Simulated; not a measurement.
# Ba2O6TbSb, PBE: a self-consistent calculation at fixed positions

Program: an electronic-structure code (development build), plane waves with its own PAW datasets. The cell is strained, with displaced atoms. It was generated, and needn't be a real material.

## Input

Lengths are in Å, energies in eV and positions fractional. Keys for the starting density, mixing and convergence are left out.

```yaml
crystal:
  lattice:
    - [-0.023638, 4.13498, 4.297897]
    - [4.416443, -0.13662, 4.410879]
    - [4.27111, 4.102629, 0.008713]
  atoms:
    - { symbol: Ba, position: [0.309762, 0.238942, 0.173052] }
    - { symbol: Ba, position: [0.734449, 0.727388, 0.763715] }
    - { symbol: O, position: [0.776241, 0.224145, 0.218083] }
    - { symbol: O, position: [0.240896, 0.756777, 0.239061] }
    - { symbol: O, position: [0.21343, 0.763176, 0.771312] }
    - { symbol: O, position: [0.746114, 0.246022, 0.770491] }
    - { symbol: O, position: [0.272648, 0.202411, 0.755246] }
    - { symbol: O, position: [0.740778, 0.776073, 0.252632] }
    - { symbol: Tb, position: [0.512633, 0.498436, 0.525149] }
    - { symbol: Sb, position: [0.003704, 0.983162, 0.016652] }
kpoints:
  mp_grid: { grid: [4, 4, 4], shift: [0.0, 0.5, 0.5] }
magnetization:
  spin_polarized: false
scf:
  occupations: { method: fermi_dirac }
  lower_state_search: "off"
hamiltonian:
  pseudopotentials: { kind: paw }
  xc: pbe
basis:
  ecutwfc: 420
```

## Result

- Free energy: -31736.1571 eV per cell, -3173.6157 eV per atom (its zero depends on the PAW datasets)
- Energy extrapolated to zero smearing: -31735.7128 eV per cell
- Valence electrons: 90
- k-points at the start of the run: 32
- Spin: not polarised

Electrons near each atom are the smooth valence density's integral over a sphere (radii in Å: Ba 1.40, O 0.95, Tb 1.40, Sb 1.40). The spheres may overlap, only waves up to 11 Å⁻¹ are summed, and the values aren't ionic charges.

| Atom | Electrons |
|---|---|
| Ba 1 | 7.40 |
| Ba 2 | 7.35 |
| O 3 | 5.69 |
| O 4 | 5.72 |
| O 5 | 5.68 |
| O 6 | 5.74 |
| O 7 | 5.63 |
| O 8 | 5.69 |
| Tb 9 | 17.16 |
| Sb 10 | 13.80 |

Long-wave Fourier components of the smooth valence density, as its integral over the cell times exp(-iG·r), in electrons:

| h k l | d, Å | Re | Im |
|---|---|---|---|
| 0 1 0 | 5.112 | 0.17 | 1.22 |
| 1 0 0 | 4.938 | -5.28 | 1.41 |
| 1 1 1 | 4.896 | -0.06 | 3.21 |
| 0 0 1 | 4.888 | 3.05 | 1.88 |
| 0 1 1 | 4.352 | 25.7 | -6.20 |
| 1 1 0 | 4.348 | 25.2 | 1.12 |
| 1 0 1 | 4.184 | 24.2 | -5.52 |
| 1 2 1 | 3.119 | 19.2 | -1.88 |
| 1 -1 0 | 3.077 | 18.1 | -5.27 |
| 0 1 -1 | 3.051 | 18.0 | 2.25 |
| 1 0 -1 | 3.035 | 17.6 | 0.45 |
| 2 1 1 | 2.980 | 17.1 | -2.51 |
| 1 1 2 | 2.959 | 16.6 | -4.35 |
| 0 2 1 | 2.670 | -3.64 | 1.93 |

This state isn't known to be the ground state.
